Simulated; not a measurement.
# H2HgN2S2, r2SCAN: a self-consistent calculation at fixed positions

Program: an electronic-structure code (development build), plane waves with its own PAW datasets. The cell is a known structure type with other elements put in, at an estimated volume. It was generated, and needn't be a real material.

## Input

Lengths are in Å, energies in eV and positions fractional. Keys for the starting density, mixing and convergence are left out.

```yaml
crystal:
  lattice:
    - [0.0, 4.071462, 0.0]
    - [5.478644, -2.035731, 0.0]
    - [0.596486, 0.0, -6.454405]
  atoms:
    - { symbol: H, position: [0.2597, 0.5194, 0.7739] }
    - { symbol: H, position: [0.7403, 0.4806, 0.2261] }
    - { symbol: Hg, position: [0.0, 0.0, 0.0] }
    - { symbol: "N", position: [0.358, 0.716, 0.8362] }
    - { symbol: "N", position: [0.642, 0.284, 0.1638] }
    - { symbol: S, position: [0.1269, 0.2538, 0.6778] }
    - { symbol: S, position: [0.8731, 0.7462, 0.3222] }
kpoints:
  mp_grid: { grid: [5, 4, 3], shift: [0.5, 0.0, 0.0] }
magnetization:
  spin_polarized: false
scf:
  occupations: { method: fermi_dirac }
  lower_state_search: "off"
hamiltonian:
  pseudopotentials: { kind: paw }
  xc: r2scan
basis:
  ecutwfc: 500
```

## Result

- Free energy: -16428.5073 eV per cell, -2346.9296 eV per atom (its zero depends on the PAW datasets)
- Energy extrapolated to zero smearing: -16428.3016 eV per cell
- Valence electrons: 44
- k-points at the start of the run: 31
- Spin: not polarised

Electrons near each atom are the smooth valence density's integral over a sphere (radii in Å: H 0.66, Hg 1.40, N 1.02, S 1.32). The spheres may overlap, only waves up to 11 Å⁻¹ are summed, and the values aren't ionic charges.

| Atom | Electrons |
|---|---|
| H 1 | 0.79 |
| H 2 | 0.79 |
| Hg 3 | 18.51 |
| N 4 | 4.37 |
| N 5 | 4.37 |
| S 6 | 5.07 |
| S 7 | 5.07 |

Long-wave Fourier components of the smooth valence density, as its integral over the cell times exp(-iG·r), in electrons:

| h k l | d, Å | Re | Im |
|---|---|---|---|
| 0 0 1 | 6.454 | 18.3 | 0.00 |
| 0 1 0 | 5.455 | 13.3 | 0.00 |
| 0 1 1 | 4.369 | 14.7 | 0.00 |
| 0 1 -1 | 3.989 | 14.0 | 0.00 |
| 1 0 0 | 3.814 | 14.5 | 0.00 |
| 1 -1 0 | 3.814 | 14.5 | 0.00 |
| 1 0 1 | 3.331 | 19.1 | 0.00 |
| 1 -1 -1 | 3.331 | 19.1 | 0.00 |
| 1 0 -1 | 3.239 | -0.10 | 0.00 |
| 1 -1 1 | 3.239 | -0.11 | 0.00 |
| 0 0 2 | 3.227 | 5.24 | 0.00 |
| 0 1 2 | 2.897 | 4.66 | 0.00 |
| 0 2 0 | 2.728 | 2.74 | 0.00 |
| 1 1 0 | 2.712 | 13.8 | 0.00 |

This state isn't known to be the ground state.
